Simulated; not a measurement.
# Cs4Te2Br12, r2SCAN: a self-consistent calculation at fixed positions

Program: an electronic-structure code (development build), plane waves with its own PAW datasets. The cell is strained, with displaced atoms. It was generated, and needn't be a real material.

## Input

Lengths are in Å, energies in eV and positions fractional. Keys for the starting density, mixing and convergence are left out.

```yaml
crystal:
  lattice:
    - [-5.490824, -0.024301, 5.40108]
    - [5.607755, 0.062056, 5.518012]
    - [0.086357, 10.946087, 0.037756]
  atoms:
    - { symbol: Cs, position: [0.006974, 0.509606, 0.236148] }
    - { symbol: Cs, position: [0.533964, 0.978869, 0.726417] }
    - { symbol: Cs, position: [0.99757, 0.470871, 0.764477] }
    - { symbol: Cs, position: [0.477933, 0.007413, 0.250831] }
    - { symbol: Te, position: [0.992412, 0.995273, 0.032392] }
    - { symbol: Te, position: [0.513506, 0.51627, 0.510209] }
    - { symbol: Br, position: [0.280251, 0.753889, 0.504448] }
    - { symbol: Br, position: [0.775856, 0.233986, 0.982073] }
    - { symbol: Br, position: [0.993568, 0.032112, 0.220904] }
    - { symbol: Br, position: [0.49826, 0.504532, 0.735313] }
    - { symbol: Br, position: [0.235462, 0.76109, 0.015336] }
    - { symbol: Br, position: [0.765103, 0.278416, 0.496627] }
    - { symbol: Br, position: [0.985476, 0.991234, 0.732788] }
    - { symbol: Br, position: [0.534396, 0.529905, 0.243965] }
    - { symbol: Br, position: [0.269475, 0.234111, 0.974243] }
    - { symbol: Br, position: [0.727991, 0.75443, 0.493637] }
    - { symbol: Br, position: [0.26103, 0.268125, 0.491672] }
    - { symbol: Br, position: [0.760877, 0.722719, 0.992617] }
kpoints:
  mp_grid: { grid: [3, 3, 2], shift: [0.5, 0.0, 0.5] }
magnetization:
  spin_polarized: false
scf:
  occupations: { method: fermi_dirac }
  lower_state_search: "off"
hamiltonian:
  pseudopotentials: { kind: paw }
  xc: r2scan
basis:
  ecutwfc: 500
```

## Result

- Free energy: -70265.9361 eV per cell, -3903.6631 eV per atom (its zero depends on the PAW datasets)
- Energy extrapolated to zero smearing: -70265.9355 eV per cell
- Valence electrons: 152
- k-points at the start of the run: 9
- Spin: not polarised

Electrons near each atom are the smooth valence density's integral over a sphere (radii in Å: Cs 1.40, Te 1.40, Br 1.40). The spheres may overlap, only waves up to 11 Å⁻¹ are summed, and the values aren't ionic charges.

| Atom | Electrons |
|---|---|
| Cs 1 | 6.68 |
| Cs 2 | 6.68 |
| Cs 3 | 6.68 |
| Cs 4 | 6.67 |
| Te 5 | 14.26 |
| Te 6 | 13.97 |
| Br 7 | 6.11 |
| Br 8 | 6.12 |
| Br 9 | 6.49 |
| Br 10 | 6.15 |
| Br 11 | 6.10 |
| Br 12 | 6.08 |
| Br 13 | 6.07 |
| Br 14 | 6.06 |
| Br 15 | 6.03 |
| Br 16 | 6.16 |
| Br 17 | 6.08 |
| Br 18 | 6.04 |

Long-wave Fourier components of the smooth valence density, as the integral over the cell of the density times exp(-iG·r), in electrons:

| h k l | d, Å | Re | Im |
|---|---|---|---|
| 0 0 1 | 10.945 | -0.12 | -0.98 |
| 0 1 0 | 7.866 | -0.81 | 2.12 |
| 1 0 0 | 7.701 | -0.29 | 4.22 |
| 0 1 1 | 6.436 | 28.9 | -4.19 |
| 0 1 -1 | 6.340 | 25.9 | 1.39 |
| 1 0 -1 | 6.316 | 34.7 | 2.22 |
| 1 0 1 | 6.280 | 30.6 | -3.64 |
| 1 -1 0 | 5.548 | 23.5 | 3.49 |
| 0 0 2 | 5.473 | 22.4 | -9.72 |
| 1 1 0 | 5.458 | 22.1 | -7.23 |
| 1 -1 -1 | 4.980 | 3.01 | -2.84 |
| 1 -1 1 | 4.918 | -3.69 | -3.85 |
| 1 1 1 | 4.898 | -2.29 | 2.84 |
| 1 1 -1 | 4.872 | 2.37 | 5.79 |

This state isn't known to be the ground state.
